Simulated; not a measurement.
# Rh3PrB2, PBE: a self-consistent calculation at fixed positions

Program: an electronic-structure code (development build), plane waves with its own PAW datasets. The cell matches entry 1510809 of the Crystallography Open Database, at 1.023 times its volume per atom.

## Input

Lengths are in Å, energies in eV and positions fractional. Keys for the starting density, mixing and convergence are left out.

```yaml
crystal:
  lattice:
    - [2.751539, 4.765801, 0.0]
    - [-2.751539, 4.765801, 0.0]
    - [0.0, 0.0, 3.128925]
  atoms:
    - { symbol: Rh, position: [0.5, 0.5, 0.5] }
    - { symbol: Rh, position: [0.5, 0.0, 0.5] }
    - { symbol: Rh, position: [0.0, 0.5, 0.5] }
    - { symbol: Pr, position: [0.0, 0.0, 0.0] }
    - { symbol: B, position: [0.3333, 0.3334, 0.0] }
    - { symbol: B, position: [0.6666, 0.6667, 0.0] }
kpoints:
  mp_grid: { grid: [4, 4, 6], shift: [0.0, 0.0, 0.5] }
magnetization:
  spin_polarized: false
scf:
  occupations: { method: fermi_dirac }
  lower_state_search: "off"
hamiltonian:
  pseudopotentials: { kind: paw }
  xc: pbe
basis:
  ecutwfc: 420
```

## Result

- Free energy: -26458.7267 eV per cell, -4409.7878 eV per atom (its zero depends on the PAW datasets)
- Energy extrapolated to zero smearing: -26458.5006 eV per cell
- Valence electrons: 70
- k-points at the start of the run: 21
- Spin: not polarised

Electrons near each atom are the smooth valence density's integral over a sphere (radii in Å: Rh 1.40, Pr 1.40, B 1.15). The spheres may overlap, only waves up to 11 Å⁻¹ are summed, and the values aren't ionic charges.

| Atom | Electrons |
|---|---|
| Rh 1 | 16.56 |
| Rh 2 | 16.56 |
| Rh 3 | 16.56 |
| Pr 4 | 10.51 |
| B 5 | 2.94 |
| B 6 | 2.94 |

Long-wave Fourier components of the smooth valence density, as the integral over the cell of the density times exp(-iG·r), in electrons:

| h k l | d, Å | Re | Im |
|---|---|---|---|
| 0 1 0 | 4.766 | -7.18 | 0.00 |
| 1 0 0 | 4.766 | -7.18 | 0.00 |
| 1 1 0 | 4.766 | -7.18 | 0.00 |
| 0 0 1 | 3.129 | -24.4 | 0.00 |
| 1 -1 0 | 2.752 | -2.87 | 0.00 |
| 1 2 0 | 2.752 | -2.87 | 0.00 |
| 2 1 0 | 2.752 | -2.87 | 0.00 |
| 0 1 1 | 2.616 | 12.8 | 0.00 |
| 0 1 -1 | 2.616 | 12.8 | 0.00 |
| 1 0 1 | 2.616 | 12.8 | 0.00 |
| 1 0 -1 | 2.616 | 12.8 | 0.00 |
| 1 1 1 | 2.616 | 12.8 | 0.00 |
| 1 1 -1 | 2.616 | 12.8 | 0.00 |
| 0 2 0 | 2.383 | 28.2 | 0.00 |

This state isn't known to be the ground state. Spin polarisation was switched off, and a magnetic state may lie much lower.
